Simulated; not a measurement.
# Yb2H2I2, HSE06: a self-consistent calculation at fixed positions

Program: an electronic-structure code (development build), plane waves with its own PAW datasets. The cell is a known structure type with other elements put in, then strained and with its atoms displaced. It was generated, and needn't be a real material.

## Input

Lengths are in Å, energies in eV and positions fractional. Keys for the starting density, mixing and convergence are left out.

```yaml
crystal:
  lattice:
    - [4.145901, -0.030006, 0.012185]
    - [-0.030006, 3.993882, -0.014583]
    - [0.023557, -0.028191, 7.994614]
  atoms:
    - { symbol: Yb, position: [0.986688, 0.496069, 0.198752] }
    - { symbol: Yb, position: [0.496807, 0.007586, 0.804532] }
    - { symbol: H, position: [0.000327, 0.026796, 0.998859] }
    - { symbol: H, position: [0.507538, 0.511404, 0.995065] }
    - { symbol: I, position: [0.984423, 0.506398, 0.706032] }
    - { symbol: I, position: [0.490155, 0.007983, 0.288267] }
kpoints:
  mp_grid: { grid: [3, 3, 1], shift: [0, 0, 0] }
magnetization:
  spin_polarized: false
scf:
  occupations: { method: methfessel_paxton, width: 0.0226 }
hamiltonian:
  pseudopotentials: { kind: paw }
  xc: hse06
basis:
  ecutwfc: 420
```

## Result

The hybrid ran on the mesh above. Its free energy and density were then corrected to a 4×5×3 mesh, by adding the change that a PBE run showed between the two meshes.

- Free energy: -42659.9147 eV per cell, -7109.9858 eV per atom (its zero depends on the PAW datasets)
- Valence electrons: 84
- k-points at the start of the run: 5
- Spin: not polarised

Electrons near each atom are the smooth valence density's integral over a sphere (radii in Å: Yb 1.40, H 0.66, I 1.40). The spheres may overlap, only waves up to 11 Å⁻¹ are summed, and the values aren't ionic charges.

| Atom | Electrons |
|---|---|
| Yb 1 | 22.14 |
| Yb 2 | 22.13 |
| H 3 | 0.63 |
| H 4 | 0.63 |
| I 5 | 15.27 |
| I 6 | 15.28 |

Long-wave Fourier components of the smooth valence density, as its integral over the cell times exp(-iG·r), in electrons:

| h k l | d, Å | Re | Im |
|---|---|---|---|
| 0 0 1 | 7.994 | 8.69 | -0.25 |
| 1 0 0 | 4.146 | -0.10 | 1.73 |
| 0 0 2 | 3.997 | -49.6 | -0.08 |
| 0 1 0 | 3.994 | -0.04 | -1.60 |
| 1 0 1 | 3.689 | -0.81 | -11.5 |
| 1 0 -1 | 3.671 | -0.75 | 12.1 |
| 0 1 -1 | 3.583 | 1.38 | -12.2 |
| 0 1 1 | 3.562 | 0.11 | 11.2 |
| 1 -1 0 | 2.897 | -50.3 | -4.35 |
| 1 0 2 | 2.886 | 1.82 | -30.8 |
| 1 0 -2 | 2.869 | -1.80 | 28.5 |
| 1 1 0 | 2.855 | -49.8 | -2.18 |
| 0 1 -2 | 2.835 | -0.60 | -28.3 |
| 0 1 2 | 2.815 | 0.73 | 30.0 |

This state isn't known to be the ground state.
